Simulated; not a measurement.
# Be2Si2Co6, a composed functional: a self-consistent calculation at fixed positions

Program: an electronic-structure code (development build), plane waves with its own PAW datasets. The cell is a stack of two films. It was generated, and needn't be a real material.

## Input

Lengths are in Å, energies in eV and positions fractional. Keys for the starting density, mixing and convergence are left out.

```yaml
crystal:
  lattice:
    - [3.028336, 0.042458, 0.036088]
    - [-0.807522, -2.934267, 9.6e-05]
    - [0.220775, -0.060699, 19.143398]
  atoms:
    - { symbol: Be, position: [0.908961, 0.033848, 0.046498] }
    - { symbol: Be, position: [0.557296, 0.381937, 0.178053] }
    - { symbol: Si, position: [0.653002, 0.415252, 0.081809] }
    - { symbol: Si, position: [0.234766, 0.756709, 0.213623] }
    - { symbol: Co, position: [0.540372, 0.254735, 0.347252] }
    - { symbol: Co, position: [0.055014, 0.746589, 0.462094] }
    - { symbol: Co, position: [0.527833, 0.242684, 0.581972] }
    - { symbol: Co, position: [0.065546, 0.831427, 0.698157] }
    - { symbol: Co, position: [0.556828, 0.26342, 0.825454] }
    - { symbol: Co, position: [0.065526, 0.75592, 0.944921] }
kpoints:
  mp_grid: { grid: [6, 6, 1], shift: [0.5, 0.0, 0.5] }
magnetization:
  spin_polarized: false
scf:
  occupations: { method: methfessel_paxton, width: 0.1264 }
  lower_state_search: "off"
hamiltonian:
  pseudopotentials: { kind: paw }
  xc: { exchange: { rpw86: 0.64, slater: 0.36 }, correlation: pbesol }
basis:
  ecutwfc: 420
```

## Result

- Free energy: -32110.8760 eV per cell, -3211.0876 eV per atom (its zero depends on the PAW datasets)
- Energy extrapolated to zero smearing: -32110.8653 eV per cell
- Valence electrons: 114
- k-points at the start of the run: 18
- Spin: not polarised

Electrons near each atom are the smooth valence density's integral over a sphere (radii in Å: Be 1.31, Si 1.40, Co 1.39). The spheres may overlap, only waves up to 11 Å⁻¹ are summed, and the values aren't ionic charges.

| Atom | Electrons |
|---|---|
| Be 1 | 2.80 |
| Be 2 | 3.09 |
| Si 3 | 3.98 |
| Si 4 | 3.51 |
| Co 5 | 15.94 |
| Co 6 | 15.92 |
| Co 7 | 15.93 |
| Co 8 | 15.93 |
| Co 9 | 15.90 |
| Co 10 | 16.08 |

Long-wave Fourier components of the smooth valence density, as its integral over the cell times exp(-iG·r), in electrons:

| h k l | d, Å | Re | Im |
|---|---|---|---|
| 0 0 1 | 19.139 | -15.6 | 19.2 |
| 0 0 2 | 9.569 | 6.50 | 15.8 |
| 0 0 3 | 6.380 | 6.02 | 2.18 |
| 0 0 4 | 4.785 | -7.37 | 4.18 |
| 0 0 5 | 3.828 | 0.01 | 9.33 |
| 0 0 6 | 3.190 | 10.1 | 6.37 |
| 0 1 0 | 2.923 | 4.71 | -1.67 |
| 1 0 0 | 2.908 | -2.07 | -4.00 |
| 0 1 1 | 2.892 | -6.68 | 14.0 |
| 0 1 -1 | 2.886 | 1.94 | 1.57 |
| 1 0 1 | 2.885 | 10.4 | 6.27 |
| 1 0 -1 | 2.865 | 4.78 | -5.59 |
| 1 0 2 | 2.801 | 12.9 | -8.37 |
| 0 1 2 | 2.800 | 0.26 | 11.4 |

This state isn't known to be the ground state.
